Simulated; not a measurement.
# Ag8S4, a composed functional: a self-consistent calculation at fixed positions

Program: an electronic-structure code (development build), plane waves with its own PAW datasets. The cell is a known structure type with other elements put in, at an estimated volume. It was generated, and needn't be a real material.

## Input

Lengths are in Å, energies in eV and positions fractional. Keys for the starting density, mixing and convergence are left out.

```yaml
crystal:
  lattice:
    - [4.213951, 0.0, 0.0]
    - [0.0, 6.871153, 0.0]
    - [0.0, 0.0, 7.555352]
  atoms:
    - { symbol: Ag, position: [0.8537, 0.11503, 0.451] }
    - { symbol: Ag, position: [0.6463, 0.88497, 0.951] }
    - { symbol: Ag, position: [0.3537, 0.38497, 0.549] }
    - { symbol: Ag, position: [0.1463, 0.61503, 0.049] }
    - { symbol: Ag, position: [0.4745, 0.77441, 0.36152] }
    - { symbol: Ag, position: [0.0255, 0.22559, 0.86152] }
    - { symbol: Ag, position: [0.9745, 0.72559, 0.63848] }
    - { symbol: Ag, position: [0.5255, 0.27441, 0.13848] }
    - { symbol: S, position: [0.1124, 0.99787, 0.15274] }
    - { symbol: S, position: [0.3876, 0.00213, 0.65274] }
    - { symbol: S, position: [0.6124, 0.50213, 0.84726] }
    - { symbol: S, position: [0.8876, 0.49787, 0.34726] }
kpoints:
  mp_grid: { grid: [4, 3, 3], shift: [0.5, 0.0, 0.5] }
magnetization:
  spin_polarized: false
scf:
  occupations: { method: fermi_dirac }
  lower_state_search: "off"
hamiltonian:
  pseudopotentials: { kind: paw }
  xc: { exchange: r2scan, correlation: pbe }
basis:
  ecutwfc: 500
```

## Result

- Free energy: -64453.7106 eV per cell, -5371.1426 eV per atom (its zero depends on the PAW datasets)
- Energy extrapolated to zero smearing: -64453.7085 eV per cell
- Valence electrons: 176
- k-points at the start of the run: 8
- Spin: not polarised

Electrons near each atom are the smooth valence density's integral over a sphere (radii in Å: Ag 1.40, S 1.32). The spheres may overlap, only waves up to 11 Å⁻¹ are summed, and the values aren't ionic charges.

| Atom | Electrons |
|---|---|
| Ag 1 | 18.03 |
| Ag 2 | 18.03 |
| Ag 3 | 18.03 |
| Ag 4 | 18.03 |
| Ag 5 | 18.00 |
| Ag 6 | 18.00 |
| Ag 7 | 18.00 |
| Ag 8 | 18.00 |
| S 9 | 5.35 |
| S 10 | 5.35 |
| S 11 | 5.35 |
| S 12 | 5.35 |

Long-wave Fourier components of the smooth valence density, as its integral over the cell times exp(-iG·r), in electrons:

| h k l | d, Å | Re | Im |
|---|---|---|---|
| 0 1 1 | 5.083 | 0.00 | -0.32 |
| 0 1 -1 | 5.083 | 0.00 | -0.32 |
| 0 0 2 | 3.778 | 32.6 | 0.00 |
| 1 0 1 | 3.680 | 0.00 | 23.9 |
| 1 0 -1 | 3.680 | 0.00 | -23.9 |
| 1 1 0 | 3.592 | 0.00 | 23.5 |
| 1 -1 0 | 3.592 | 0.00 | 23.5 |
| 0 2 0 | 3.436 | -32.8 | 0.00 |
| 0 1 2 | 3.310 | 0.00 | 20.0 |
| 0 1 -2 | 3.310 | 0.00 | -20.0 |
| 1 1 1 | 3.244 | -12.7 | -15.0 |
| 1 1 -1 | 3.244 | -12.7 | 15.0 |
| 1 -1 1 | 3.244 | -12.7 | 15.0 |
| 1 -1 -1 | 3.244 | -12.7 | -15.0 |

This state isn't known to be the ground state.
